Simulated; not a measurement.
# Ir2LiO6Au3, a composed functional: a self-consistent calculation at fixed positions

Program: an electronic-structure code (development build), plane waves with its own PAW datasets. The cell is a known structure type with other elements put in, then strained and with its atoms displaced. It was generated, and needn't be a real material.

## Input

Lengths are in Å, energies in eV and positions fractional. Keys for the starting density, mixing and convergence are left out.

```yaml
crystal:
  lattice:
    - [2.701284, 4.579872, -0.00021]
    - [2.726072, -4.594194, 0.048886]
    - [1.789902, 0.028655, -6.421609]
  atoms:
    - { symbol: Ir, position: [0.313051, 0.65697, 0.001747] }
    - { symbol: Ir, position: [0.65373, 0.365541, 0.00239] }
    - { symbol: Li, position: [0.975186, 0.993914, 0.012211] }
    - { symbol: O, position: [0.394879, 0.400322, 0.836484] }
    - { symbol: O, position: [0.626971, 0.578624, 0.189886] }
    - { symbol: O, position: [0.735039, 0.078153, 0.826724] }
    - { symbol: O, position: [0.912521, 0.222551, 0.174935] }
    - { symbol: O, position: [0.296676, 0.941174, 0.149069] }
    - { symbol: O, position: [0.022933, 0.712413, 0.844803] }
    - { symbol: Au, position: [0.822714, 0.146351, 0.53117] }
    - { symbol: Au, position: [0.166125, 0.834352, 0.500989] }
    - { symbol: Au, position: [0.472988, 0.491126, 0.488285] }
kpoints:
  mp_grid: { grid: [4, 4, 3], shift: [0.0, 0.5, 0.0] }
magnetization:
  spin_polarized: false
scf:
  occupations: { method: fermi_dirac, width: 0.1038 }
  lower_state_search: "off"
hamiltonian:
  pseudopotentials: { kind: paw }
  xc: { exchange: r2scan, correlation: pbesol }
basis:
  ecutwfc: 500
```

## Result

- Free energy: -67071.8184 eV per cell, -5589.3182 eV per atom (its zero depends on the PAW datasets)
- Energy extrapolated to zero smearing: -67071.6950 eV per cell
- Valence electrons: 130
- k-points at the start of the run: 24
- Spin: not polarised

Electrons near each atom are the smooth valence density's integral over a sphere (radii in Å: Ir 1.40, Li 1.40, O 0.95, Au 1.40). The spheres may overlap, only waves up to 11 Å⁻¹ are summed, and the values aren't ionic charges.

| Atom | Electrons |
|---|---|
| Ir 1 | 15.94 |
| Ir 2 | 16.45 |
| Li 3 | 3.65 |
| O 4 | 5.73 |
| O 5 | 5.82 |
| O 6 | 5.69 |
| O 7 | 5.57 |
| O 8 | 5.70 |
| O 9 | 5.70 |
| Au 10 | 17.90 |
| Au 11 | 17.66 |
| Au 12 | 17.86 |

Long-wave Fourier components of the smooth valence density, as its integral over the cell times exp(-iG·r), in electrons:

| h k l | d, Å | Re | Im |
|---|---|---|---|
| 0 0 1 | 6.437 | -1.47 | 1.22 |
| 1 -1 0 | 4.587 | -7.02 | -0.55 |
| 0 1 0 | 4.566 | -11.4 | 0.14 |
| 1 0 0 | 4.535 | -10.8 | -0.33 |
| 1 0 1 | 4.189 | -10.6 | 4.53 |
| 0 1 1 | 4.187 | -11.7 | 2.41 |
| 1 -1 1 | 3.754 | -11.3 | -6.54 |
| 1 -1 -1 | 3.717 | -5.96 | -2.03 |
| 0 1 -1 | 3.388 | -13.4 | -1.10 |
| 1 0 -1 | 3.361 | -5.67 | -1.67 |
| 0 0 2 | 3.219 | 45.1 | -3.07 |
| 1 0 2 | 2.967 | -3.89 | -9.33 |
| 0 1 2 | 2.957 | -11.9 | -4.14 |
| 1 1 1 | 2.683 | -28.6 | -3.22 |

This state isn't known to be the ground state.
